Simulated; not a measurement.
# LaSb, a composed functional: a self-consistent calculation at fixed positions

Program: an electronic-structure code (development build), plane waves with its own PAW datasets. The cell is a slab in vacuum. It was generated, and needn't be a real material.

## Input

Lengths are in Å, energies in eV and positions fractional. Keys for the starting density, mixing and convergence are left out.

```yaml
crystal:
  lattice:
    - [4.598245, 0.0, 0.0]
    - [2.348388, -4.017754, 0.0]
    - [0.0, 0.0, 16.696117]
  atoms:
    - { symbol: La, position: [0.080947, 0.078614, 0.072997] }
    - { symbol: Sb, position: [0.686779, 0.757304, 0.175444] }
kpoints:
  mp_grid: { grid: [5, 5, 1], shift: [0.5, 0.0, 0.0] }
magnetization:
  spin_polarized: false
scf:
  occupations: { method: fermi_dirac, width: 0.0709 }
  lower_state_search: "off"
hamiltonian:
  pseudopotentials: { kind: paw }
  xc: { exchange: { rpw86: 0.26, rpbe: 0.74 }, correlation: vwn5 }
basis:
  ecutwfc: 420
```

## Result

- Free energy: -12900.9702 eV per cell, -6450.4851 eV per atom (its zero depends on the PAW datasets)
- Energy extrapolated to zero smearing: -12900.9658 eV per cell
- Valence electrons: 26
- k-points at the start of the run: 13
- Spin: not polarised

Electrons near each atom are the smooth valence density's integral over a sphere (radii in Å: La 1.40, Sb 1.40). The spheres may overlap, only waves up to 11 Å⁻¹ are summed, and the values aren't ionic charges.

| Atom | Electrons |
|---|---|
| La 1 | 8.22 |
| Sb 2 | 13.15 |

Long-wave Fourier components of the smooth valence density, as its integral over the cell times exp(-iG·r), in electrons:

| h k l | d, Å | Re | Im |
|---|---|---|---|
| 0 0 1 | 16.696 | 16.0 | -17.9 |
| 0 0 2 | 8.348 | -2.67 | -18.7 |
| 0 0 3 | 5.565 | -11.1 | -5.74 |
| 0 0 4 | 4.174 | -5.18 | 4.52 |
| 0 1 0 | 4.018 | 5.70 | 8.22 |
| 1 1 0 | 4.012 | -7.16 | -8.77 |
| 1 0 0 | 3.970 | 0.83 | 7.32 |
| 0 1 1 | 3.906 | 13.2 | -0.16 |
| 0 1 -1 | 3.906 | -3.65 | 5.22 |
| 1 1 1 | 3.901 | -7.34 | 1.62 |
| 1 1 -1 | 3.901 | 3.58 | -13.7 |
| 1 0 1 | 3.862 | 10.1 | 3.65 |
| 1 0 -1 | 3.862 | -5.06 | 0.63 |
| 0 1 2 | 3.620 | 8.92 | -11.6 |

This state isn't known to be the ground state.
